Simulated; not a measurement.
# B2Ir3Y, a composed functional: a self-consistent calculation at fixed positions

Program: an electronic-structure code (development build), plane waves with its own PAW datasets. The cell is a known structure type with other elements put in, at an estimated volume. It was generated, and needn't be a real material.

## Input

Lengths are in Å, energies in eV and positions fractional. Keys for the starting density, mixing and convergence are left out.

```yaml
crystal:
  lattice:
    - [2.611136, 4.522616, 0.0]
    - [-2.611136, 4.522616, 0.0]
    - [0.0, 0.0, 3.14626]
  atoms:
    - { symbol: B, position: [0.3333, 0.3334, 0.0] }
    - { symbol: B, position: [0.6666, 0.6667, 0.0] }
    - { symbol: Ir, position: [0.5, 0.5, 0.5] }
    - { symbol: Ir, position: [0.5, 0.0, 0.5] }
    - { symbol: Ir, position: [0.0, 0.5, 0.5] }
    - { symbol: "Y", position: [0.0, 0.0, 0.0] }
kpoints:
  mp_grid: { grid: [2, 2, 3], shift: [0, 0, 0] }
magnetization:
  spin_polarized: false
scf:
  occupations: { method: fermi_dirac }
hamiltonian:
  pseudopotentials: { kind: paw }
  xc: { exchange: pbesol, correlation: pbesol, exx: { coeff: 0.09 } }
basis:
  ecutwfc: 420
```

## Result

The hybrid ran on the mesh above. Its free energy and density were then corrected to a 4×4×6 mesh, by adding the change that a PBEsol run showed between the two meshes.

- Free energy: -39548.4594 eV per cell, -6591.4099 eV per atom (its zero depends on the PAW datasets)
- Valence electrons: 68
- k-points at the start of the run: 6
- Spin: not polarised

Electrons near each atom are the smooth valence density's integral over a sphere (radii in Å: B 1.15, Ir 1.40, Y 1.40). The spheres may overlap, only waves up to 11 Å⁻¹ are summed, and the values aren't ionic charges.

| Atom | Electrons |
|---|---|
| B 1 | 3.35 |
| B 2 | 3.35 |
| Ir 3 | 16.63 |
| Ir 4 | 16.63 |
| Ir 5 | 16.63 |
| Y 6 | 9.05 |

Long-wave Fourier components of the smooth valence density, as its integral over the cell times exp(-iG·r), in electrons:

| h k l | d, Å | Re | Im |
|---|---|---|---|
| 0 1 0 | 4.523 | -7.74 | 0.00 |
| 1 0 0 | 4.523 | -7.74 | 0.00 |
| 1 1 0 | 4.523 | -7.74 | 0.00 |
| 0 0 1 | 3.146 | -22.7 | 0.00 |
| 1 -1 0 | 2.611 | -2.26 | 0.00 |
| 2 1 0 | 2.611 | -2.26 | 0.00 |
| 1 2 0 | 2.611 | -2.26 | 0.00 |
| 0 1 1 | 2.583 | 11.7 | 0.00 |
| 0 1 -1 | 2.583 | 11.7 | 0.00 |
| 1 0 1 | 2.583 | 11.7 | 0.00 |
| 1 0 -1 | 2.583 | 11.7 | 0.00 |
| 1 1 1 | 2.583 | 11.7 | 0.00 |
| 1 1 -1 | 2.583 | 11.7 | 0.00 |
| 0 2 0 | 2.261 | 23.6 | 0.00 |

This state isn't known to be the ground state.
